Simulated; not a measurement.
# KRh2P2, PBE: a self-consistent calculation at fixed positions

Program: an electronic-structure code (development build), plane waves with its own PAW datasets. The cell matches entry 7222913 of the Crystallography Open Database, at 1.032 times its volume per atom.

## Input

Lengths are in Å, energies in eV and positions fractional. Keys for the starting density, mixing and convergence are left out.

```yaml
crystal:
  lattice:
    - [0.0, 3.925337, 0.0]
    - [3.925337, 0.0, 0.0]
    - [1.962668, 1.962668, -6.562104]
  atoms:
    - { symbol: K, position: [0.0, 0.0, 0.0] }
    - { symbol: Rh, position: [0.75, 0.25, 0.5] }
    - { symbol: Rh, position: [0.25, 0.75, 0.5] }
    - { symbol: P, position: [0.36, 0.36, 0.28] }
    - { symbol: P, position: [0.64, 0.64, 0.72] }
kpoints:
  mp_grid: { grid: [5, 5, 3], shift: [0.0, 0.0, 0.5] }
magnetization:
  spin_polarized: false
scf:
  occupations: { method: fermi_dirac }
  lower_state_search: "off"
hamiltonian:
  pseudopotentials: { kind: paw }
  xc: pbe
basis:
  ecutwfc: 420
```

## Result

- Free energy: -15858.3154 eV per cell, -3171.6631 eV per atom (its zero depends on the PAW datasets)
- Energy extrapolated to zero smearing: -15858.2848 eV per cell
- Valence electrons: 53
- k-points at the start of the run: 24
- Spin: not polarised

Electrons near each atom are the smooth valence density's integral over a sphere (radii in Å: K 1.40, Rh 1.40, P 1.39). The spheres may overlap, only waves up to 11 Å⁻¹ are summed, and the values aren't ionic charges.

| Atom | Electrons |
|---|---|
| K 1 | 7.86 |
| Rh 2 | 16.39 |
| Rh 3 | 16.39 |
| P 4 | 4.65 |
| P 5 | 4.65 |

Long-wave Fourier components of the smooth valence density, as its integral over the cell times exp(-iG·r), in electrons:

| h k l | d, Å | Re | Im |
|---|---|---|---|
| 0 0 1 | 6.562 | -24.4 | 0.00 |
| 0 1 1 | 3.761 | 2.67 | 0.00 |
| 1 0 1 | 3.761 | 2.67 | 0.00 |
| 0 1 0 | 3.761 | 2.67 | 0.00 |
| 1 0 0 | 3.761 | 2.67 | 0.00 |
| 0 0 2 | 3.281 | 24.3 | 0.00 |
| 0 1 2 | 2.922 | 7.71 | 0.00 |
| 0 1 -1 | 2.922 | 7.72 | 0.00 |
| 1 0 2 | 2.922 | 7.71 | 0.00 |
| 1 0 -1 | 2.922 | 7.72 | 0.00 |
| 1 -1 0 | 2.776 | -12.3 | 0.00 |
| 1 1 1 | 2.776 | -12.3 | 0.00 |
| 1 -1 1 | 2.556 | 22.2 | 0.00 |
| 1 -1 -1 | 2.556 | 22.2 | 0.00 |

This state isn't known to be the ground state.
